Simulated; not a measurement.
# K2As2O9, r2SCAN: a self-consistent calculation at fixed positions

Program: an electronic-structure code (development build), plane waves with its own PAW datasets. The cell is a known structure type with other elements put in, then strained and with its atoms displaced. It was generated, and needn't be a real material.

## Input

Lengths are in Å, energies in eV and positions fractional. Keys for the starting density, mixing and convergence are left out.

```yaml
crystal:
  lattice:
    - [5.493121, 0.046395, -0.014268]
    - [-2.706381, 4.807787, -0.048902]
    - [-0.02038, -0.092419, 7.688586]
  atoms:
    - { symbol: K, position: [0.341555, 0.657239, 0.596063] }
    - { symbol: K, position: [0.665785, 0.334966, 0.415684] }
    - { symbol: As, position: [0.336205, 0.671936, 0.152562] }
    - { symbol: As, position: [0.674048, 0.353843, 0.850316] }
    - { symbol: O, position: [0.009081, 0.004542, 0.208756] }
    - { symbol: O, position: [0.00358, 0.000985, 0.800402] }
    - { symbol: O, position: [0.163557, 0.83169, 0.28831] }
    - { symbol: O, position: [0.148309, 0.337628, 0.294718] }
    - { symbol: O, position: [0.672249, 0.838375, 0.286864] }
    - { symbol: O, position: [0.82816, 0.186426, 0.703927] }
    - { symbol: O, position: [0.322957, 0.144964, 0.710958] }
    - { symbol: O, position: [0.832172, 0.684509, 0.710648] }
    - { symbol: O, position: [0.982664, 0.976894, 0.006982] }
kpoints:
  mp_grid: { grid: [4, 4, 3], shift: [0.0, 0.0, 0.5] }
magnetization:
  spin_polarized: false
scf:
  occupations: { method: fermi_dirac, width: 0.0958 }
  lower_state_search: "off"
hamiltonian:
  pseudopotentials: { kind: paw }
  xc: r2scan
basis:
  ecutwfc: 500
```

## Result

- Free energy: -17909.6135 eV per cell, -1377.6626 eV per atom (its zero depends on the PAW datasets)
- Energy extrapolated to zero smearing: -17909.5908 eV per cell
- Valence electrons: 102
- k-points at the start of the run: 26
- Spin: not polarised

Electrons near each atom are the smooth valence density's integral over a sphere (radii in Å: K 1.40, As 1.40, O 0.95). The spheres may overlap, only waves up to 11 Å⁻¹ are summed, and the values aren't ionic charges.

| Atom | Electrons |
|---|---|
| K 1 | 7.85 |
| K 2 | 7.86 |
| As 3 | 14.35 |
| As 4 | 14.25 |
| O 5 | 5.40 |
| O 6 | 5.38 |
| O 7 | 5.56 |
| O 8 | 5.51 |
| O 9 | 5.54 |
| O 10 | 5.54 |
| O 11 | 5.50 |
| O 12 | 5.54 |
| O 13 | 5.55 |

Long-wave Fourier components of the smooth valence density, as its integral over the cell times exp(-iG·r), in electrons:

| h k l | d, Å | Re | Im |
|---|---|---|---|
| 0 0 1 | 7.687 | 2.66 | -0.02 |
| 0 1 0 | 4.830 | 0.87 | 1.84 |
| 1 0 0 | 4.809 | 2.63 | 1.20 |
| 1 -1 0 | 4.741 | 2.12 | -0.58 |
| 0 1 -1 | 4.133 | -13.6 | 3.18 |
| 1 0 -1 | 4.107 | 23.9 | 0.94 |
| 1 -1 1 | 4.048 | 24.8 | -0.20 |
| 1 0 1 | 4.048 | -13.7 | -0.28 |
| 0 1 1 | 4.047 | 22.9 | 0.52 |
| 1 -1 -1 | 4.022 | -14.2 | -1.80 |
| 0 0 2 | 3.844 | -31.0 | -0.47 |
| 0 1 -2 | 3.042 | -26.0 | 0.45 |
| 1 0 -2 | 3.026 | 14.3 | 0.13 |
| 1 -1 2 | 2.996 | 16.4 | 0.29 |

This state isn't known to be the ground state.
